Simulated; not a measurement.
# KF3Co, r2SCAN: a self-consistent calculation at fixed positions

Program: an electronic-structure code (development build), plane waves with its own PAW datasets. The cell matches entry 2310428 of the Crystallography Open Database, at 1.018 times its volume per atom.

## Input

Lengths are in Å, energies in eV and positions fractional. Keys for the starting density, mixing and convergence are left out.

```yaml
crystal:
  lattice:
    - [4.095225, 0.0, 0.0]
    - [0.0, 4.095225, 0.0]
    - [0.0, 0.0, 4.095225]
  atoms:
    - { symbol: K, position: [0.0, 0.0, 0.0] }
    - { symbol: F, position: [0.0, 0.5, 0.5] }
    - { symbol: F, position: [0.5, 0.0, 0.5] }
    - { symbol: F, position: [0.5, 0.5, 0.0] }
    - { symbol: Co, position: [0.5, 0.5, 0.5] }
kpoints:
  mp_grid: { grid: [5, 5, 5], shift: [0.5, 0.5, 0.5] }
magnetization:
  spin_polarized: false
scf:
  occupations: { method: fermi_dirac }
  lower_state_search: "off"
hamiltonian:
  pseudopotentials: { kind: paw }
  xc: r2scan
basis:
  ecutwfc: 500
```

## Result

- Free energy: -9106.0164 eV per cell, -1821.2033 eV per atom (its zero depends on the PAW datasets)
- Energy extrapolated to zero smearing: -9105.9692 eV per cell
- Valence electrons: 47
- k-points at the start of the run: 10
- Spin: not polarised

Electrons near each atom are the smooth valence density's integral over a sphere (radii in Å: K 1.40, F 0.96, Co 1.39). The spheres may overlap, only waves up to 11 Å⁻¹ are summed, and the values aren't ionic charges.

| Atom | Electrons |
|---|---|
| K 1 | 7.80 |
| F 2 | 6.72 |
| F 3 | 6.72 |
| F 4 | 6.72 |
| Co 5 | 16.48 |

Long-wave Fourier components of the smooth valence density, as its integral over the cell times exp(-iG·r), in electrons:

| h k l | d, Å | Re | Im |
|---|---|---|---|
| 0 0 1 | 4.095 | -13.9 | 0.00 |
| 0 1 0 | 4.095 | -13.9 | 0.00 |
| 1 0 0 | 4.095 | -13.9 | 0.00 |
| 0 1 1 | 2.896 | 11.7 | 0.00 |
| 0 1 -1 | 2.896 | 11.7 | 0.00 |
| 1 0 1 | 2.896 | 11.7 | 0.00 |
| 1 0 -1 | 2.896 | 11.7 | 0.00 |
| 1 1 0 | 2.896 | 11.7 | 0.00 |
| 1 -1 0 | 2.896 | 11.7 | 0.00 |
| 1 1 1 | 2.364 | 7.01 | 0.00 |
| 1 1 -1 | 2.364 | 7.01 | 0.00 |
| 1 -1 1 | 2.364 | 7.01 | 0.00 |
| 1 -1 -1 | 2.364 | 7.01 | 0.00 |
| 0 0 2 | 2.048 | 25.2 | 0.00 |

This state isn't known to be the ground state.
